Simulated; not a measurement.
# GeCl2, r2SCAN: a self-consistent calculation at fixed positions

Program: an electronic-structure code (development build), plane waves with its own PAW datasets. The system is an isolated atom, molecule or cluster in a periodic box.

## Input

Lengths are in Å, energies in eV and positions fractional. Keys for the starting density, mixing and convergence are left out.

```yaml
crystal:
  lattice:
    - [12.372126, 0.0, 0.0]
    - [0.0, 12.372126, 0.0]
    - [0.0, 0.0, 12.372126]
  atoms:
    - { symbol: Ge, position: [0.5, 0.5, 0.5] }
    - { symbol: Cl, position: [0.63622602, 0.5, 0.594504148] }
    - { symbol: Cl, position: [0.36377398, 0.5, 0.594504148] }
kpoints:
  mp_grid: { grid: [1, 1, 1], shift: [0.0, 0.0, 0.0] }
magnetization:
  spin_polarized: false
scf:
  occupations: { method: gaussian, width: 0.0505 }
  lower_state_search: "off"
hamiltonian:
  pseudopotentials: { kind: paw }
  xc: r2scan
basis:
  ecutwfc: 500
```

## Result

- Free energy: -6471.5264 eV per cell, -2157.1755 eV per atom (its zero depends on the PAW datasets)
- Energy extrapolated to zero smearing: -6471.5264 eV per cell
- Valence electrons: 28
- k-points at the start of the run: 1
- Spin: not polarised

Electrons near each atom are the smooth valence density's integral over a sphere (radii in Å: Ge 1.40, Cl 1.28). The spheres may overlap, only waves up to 11 Å⁻¹ are summed, and the values aren't ionic charges.

| Atom | Electrons |
|---|---|
| Ge 1 | 13.23 |
| Cl 2 | 6.33 |
| Cl 3 | 6.33 |

Long-wave Fourier components of the smooth valence density, as its integral over the cell times exp(-iG·r), in electrons:

| h k l | d, Å | Re | Im |
|---|---|---|---|
| 0 0 1 | 12.372 | -24.7 | 7.56 |
| 0 1 0 | 12.372 | -27.0 | 0.00 |
| 1 0 0 | 12.372 | -22.3 | 0.00 |
| 0 1 1 | 8.748 | 23.9 | -7.24 |
| 0 1 -1 | 8.748 | 23.9 | 7.24 |
| 1 0 1 | 8.748 | 20.1 | -4.75 |
| 1 0 -1 | 8.748 | 20.1 | 4.75 |
| 1 1 0 | 8.748 | 21.6 | 0.00 |
| 1 -1 0 | 8.748 | 21.6 | 0.00 |
| 1 1 1 | 7.143 | -19.5 | 4.54 |
| 1 1 -1 | 7.143 | -19.5 | -4.54 |
| 1 -1 1 | 7.143 | -19.5 | 4.54 |
| 1 -1 -1 | 7.143 | -19.5 | -4.54 |
| 0 0 2 | 6.186 | 16.8 | -11.0 |

This state isn't known to be the ground state.
